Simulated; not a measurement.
# H4I6O2K2, a composed functional: a self-consistent calculation at fixed positions

Program: an electronic-structure code (development build), plane waves with its own PAW datasets. The cell is a known structure type with other elements put in, at an estimated volume, with no exact symmetry. It was generated, and needn't be a real material.

## Input

Lengths are in Å, energies in eV and positions fractional. Keys for the starting density, mixing and convergence are left out.

```yaml
crystal:
  lattice:
    - [4.59230047, 0.21368151, -0.07460766]
    - [0.46378444, 10.02374286, -0.00579441]
    - [0.17446922, 0.00961535, 8.69678115]
  atoms:
    - { symbol: H, position: [0.387718, 0.787852, 0.37274] }
    - { symbol: H, position: [0.884716, 0.208727, 0.872515] }
    - { symbol: H, position: [0.374293, 0.652174, 0.336499] }
    - { symbol: H, position: [0.876421, 0.351394, 0.838083] }
    - { symbol: I, position: [0.390297, 0.02897, 0.999614] }
    - { symbol: I, position: [0.888173, 0.968749, 0.502677] }
    - { symbol: O, position: [0.397888, 0.732456, 0.297016] }
    - { symbol: O, position: [0.895867, 0.265686, 0.787288] }
    - { symbol: I, position: [0.922981, 0.45605, 0.405309] }
    - { symbol: I, position: [0.424829, 0.547799, 0.906887] }
    - { symbol: K, position: [0.897013, 0.763264, 0.121234] }
    - { symbol: K, position: [0.398508, 0.236075, 0.624908] }
    - { symbol: I, position: [0.166626, 0.240279, 0.201791] }
    - { symbol: I, position: [0.662022, 0.758749, 0.701956] }
kpoints:
  mp_grid: { grid: [4, 2, 2], shift: [0.5, 0.0, 0.5] }
magnetization:
  spin_polarized: false
scf:
  occupations: { method: fermi_dirac }
  lower_state_search: "off"
hamiltonian:
  pseudopotentials: { kind: paw }
  xc: { exchange: b88, correlation: lyp }
total_charge: -2
basis:
  ecutwfc: 420
```

## Result

- Free energy: -49468.9874 eV per cell, -3533.4991 eV per atom (its zero depends on the PAW datasets)
- Energy extrapolated to zero smearing: -49468.8788 eV per cell
- Valence electrons: 138
- k-points at the start of the run: 8
- Spin: not polarised

Electrons near each atom are the smooth valence density's integral over a sphere (radii in Å: H 0.66, I 1.40, O 0.95, K 1.40). The spheres may overlap, only waves up to 11 Å⁻¹ are summed, and the values aren't ionic charges.

| Atom | Electrons |
|---|---|
| H 1 | 1.38 |
| H 2 | 1.13 |
| H 3 | 1.28 |
| H 4 | 1.06 |
| I 5 | 15.20 |
| I 6 | 15.20 |
| O 7 | 6.19 |
| O 8 | 6.04 |
| I 9 | 15.19 |
| I 10 | 15.19 |
| K 11 | 7.84 |
| K 12 | 7.85 |
| I 13 | 15.19 |
| I 14 | 15.19 |

Long-wave Fourier components of the smooth valence density, as its integral over the cell times exp(-iG·r), in electrons:

| h k l | d, Å | Re | Im |
|---|---|---|---|
| 0 1 0 | 9.991 | 2.20 | 0.67 |
| 0 0 1 | 8.698 | -0.13 | 0.46 |
| 0 1 1 | 6.564 | -9.79 | -0.96 |
| 0 1 -1 | 6.557 | 9.83 | -1.85 |
| 0 2 0 | 4.996 | -4.50 | -0.57 |
| 1 0 0 | 4.578 | -0.63 | 0.22 |
| 0 0 2 | 4.349 | 5.10 | 3.84 |
| 0 2 1 | 4.334 | 3.84 | -20.0 |
| 0 2 -1 | 4.330 | -3.58 | -19.5 |
| 1 1 0 | 4.316 | -21.7 | -16.0 |
| 1 0 1 | 4.058 | -40.0 | -46.2 |
| 1 0 -1 | 4.045 | -7.27 | -2.12 |
| 1 -1 0 | 4.023 | 20.7 | 15.4 |
| 0 1 2 | 3.989 | 14.6 | -24.2 |

This state isn't known to be the ground state.
